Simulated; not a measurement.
# Rh2YGe2, r2SCANh: a self-consistent calculation at fixed positions

Program: an electronic-structure code (development build), plane waves with its own PAW datasets. The cell is a known structure type with other elements put in, then strained and with its atoms displaced. It was generated, and needn't be a real material.

## Input

Lengths are in Å, energies in eV and positions fractional. Keys for the starting density, mixing and convergence are left out.

```yaml
crystal:
  lattice:
    - [0.030877, 4.168214, 0.052539]
    - [3.981411, 0.030877, -0.025254]
    - [2.037218, 2.0349, -4.868735]
  atoms:
    - { symbol: Rh, position: [0.764661, 0.287375, 0.518218], spin: 1.0 }
    - { symbol: Rh, position: [0.268019, 0.778353, 0.467068], spin: 1.0 }
    - { symbol: "Y", position: [0.014982, 0.006971, 0.985188] }
    - { symbol: Ge, position: [0.37297, 0.352185, 0.277636] }
    - { symbol: Ge, position: [0.646316, 0.608932, 0.80489] }
kpoints:
  mp_grid: { grid: [3, 3, 2], shift: [0, 0, 0] }
magnetization:
  spin_polarized: true
scf:
  occupations: { method: fermi_dirac }
hamiltonian:
  pseudopotentials: { kind: paw }
  xc: r2scanh
basis:
  ecutwfc: 500
```

## Result

The hybrid ran on the mesh above. Its free energy and density were then corrected to a 5×5×4 mesh, by adding the change that an r2SCAN run showed between the two meshes.

- Free energy: -25297.3962 eV per cell, -5059.4792 eV per atom (its zero depends on the PAW datasets)
- Valence electrons: 73
- k-points at the start of the run: 10
- Spin: collinear
- Total spin moment of the cell: about 0.3 μB

Electrons near each atom are the smooth valence density's integral over a sphere (radii in Å: Rh 1.40, Y 1.40, Ge 1.40). The spheres may overlap, only waves up to 11 Å⁻¹ are summed, and the values aren't ionic charges. The spin moments are the program's own, from other spheres that don't overlap.

| Atom | Electrons | Spin moment, μB |
|---|---|---|
| Rh 1 | 16.64 | 0.13 |
| Rh 2 | 16.81 | 0.09 |
| Y 3 | 8.87 | 0.02 |
| Ge 4 | 14.06 | 0.00 |
| Ge 5 | 13.46 | 0.01 |

Long-wave Fourier components of the smooth valence density, as its integral over the cell times exp(-iG·r), in electrons:

| h k l | d, Å | Re | Im |
|---|---|---|---|
| 0 0 1 | 4.881 | -18.1 | -1.08 |
| 1 0 0 | 3.869 | -7.93 | 0.29 |
| 1 0 1 | 3.797 | -14.0 | 5.77 |
| 0 1 1 | 3.703 | -5.51 | 1.84 |
| 0 1 0 | 3.670 | -9.01 | -1.90 |
| 1 1 1 | 2.901 | 3.43 | 1.48 |
| 1 -1 0 | 2.857 | 2.85 | -5.83 |
| 1 0 -1 | 2.598 | 19.6 | 1.16 |
| 0 1 2 | 2.536 | 6.87 | -2.44 |
| 1 0 2 | 2.533 | 17.3 | -4.56 |
| 0 1 -1 | 2.503 | 12.3 | 4.30 |
| 1 1 0 | 2.503 | 19.6 | -6.17 |
| 1 -1 -1 | 2.495 | 22.2 | 0.49 |
| 1 1 2 | 2.484 | 24.5 | -5.45 |

This state isn't known to be the ground state.
